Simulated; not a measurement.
# YCaS2, r2SCAN: a self-consistent calculation at fixed positions

Program: an electronic-structure code (development build), plane waves with its own PAW datasets. The cell is a known structure type with other elements put in, then strained and with its atoms displaced. It was generated, and needn't be a real material.

## Input

Lengths are in Å, energies in eV and positions fractional. Keys for the starting density, mixing and convergence are left out.

```yaml
crystal:
  lattice:
    - [4.314765, -0.025265, -0.020034]
    - [-2.179262, 3.397286, 0.029391]
    - [-2.198176, 1.178256, 6.360226]
  atoms:
    - { symbol: "Y", position: [0.512917, 0.524052, 0.502491] }
    - { symbol: Ca, position: [0.995636, 0.011276, 0.993949] }
    - { symbol: S, position: [0.247926, 0.755321, 0.735798] }
    - { symbol: S, position: [0.767094, 0.252859, 0.280188] }
kpoints:
  mp_grid: { grid: [5, 5, 3], shift: [0.0, 0.0, 0.5] }
magnetization:
  spin_polarized: false
scf:
  occupations: { method: fermi_dirac }
  lower_state_search: "off"
hamiltonian:
  pseudopotentials: { kind: paw }
  xc: r2scan
basis:
  ecutwfc: 500
```

## Result

- Free energy: -7502.0416 eV per cell, -1875.5104 eV per atom (its zero depends on the PAW datasets)
- Energy extrapolated to zero smearing: -7502.0096 eV per cell
- Valence electrons: 33
- k-points at the start of the run: 38
- Spin: not polarised

Electrons near each atom are the smooth valence density's integral over a sphere (radii in Å: Y 1.40, Ca 1.40, S 1.32). The spheres may overlap, only waves up to 11 Å⁻¹ are summed, and the values aren't ionic charges.

| Atom | Electrons |
|---|---|
| Y 1 | 8.88 |
| Ca 2 | 8.43 |
| S 3 | 5.45 |
| S 4 | 5.45 |

Long-wave Fourier components of the smooth valence density, as its integral over the cell times exp(-iG·r), in electrons:

| h k l | d, Å | Re | Im |
|---|---|---|---|
| 0 0 1 | 6.343 | -1.94 | 0.53 |
| 1 -1 -1 | 3.602 | 0.62 | -0.14 |
| 1 0 0 | 3.553 | 0.56 | 0.67 |
| 1 -1 0 | 3.398 | 5.56 | 1.18 |
| 1 0 -1 | 3.384 | 5.59 | -0.48 |
| 0 1 0 | 3.325 | 0.33 | 0.45 |
| 0 1 1 | 3.200 | 5.54 | -0.69 |
| 0 0 2 | 3.172 | 5.77 | 0.86 |
| 1 -1 -2 | 2.921 | 15.6 | 1.03 |
| 1 0 1 | 2.877 | 15.2 | -0.60 |
| 0 1 -1 | 2.743 | 14.2 | -1.07 |
| 1 0 -2 | 2.625 | 1.42 | 0.03 |
| 1 -1 1 | 2.619 | 1.33 | 0.38 |
| 0 1 2 | 2.544 | 1.64 | 0.68 |

This state isn't known to be the ground state.
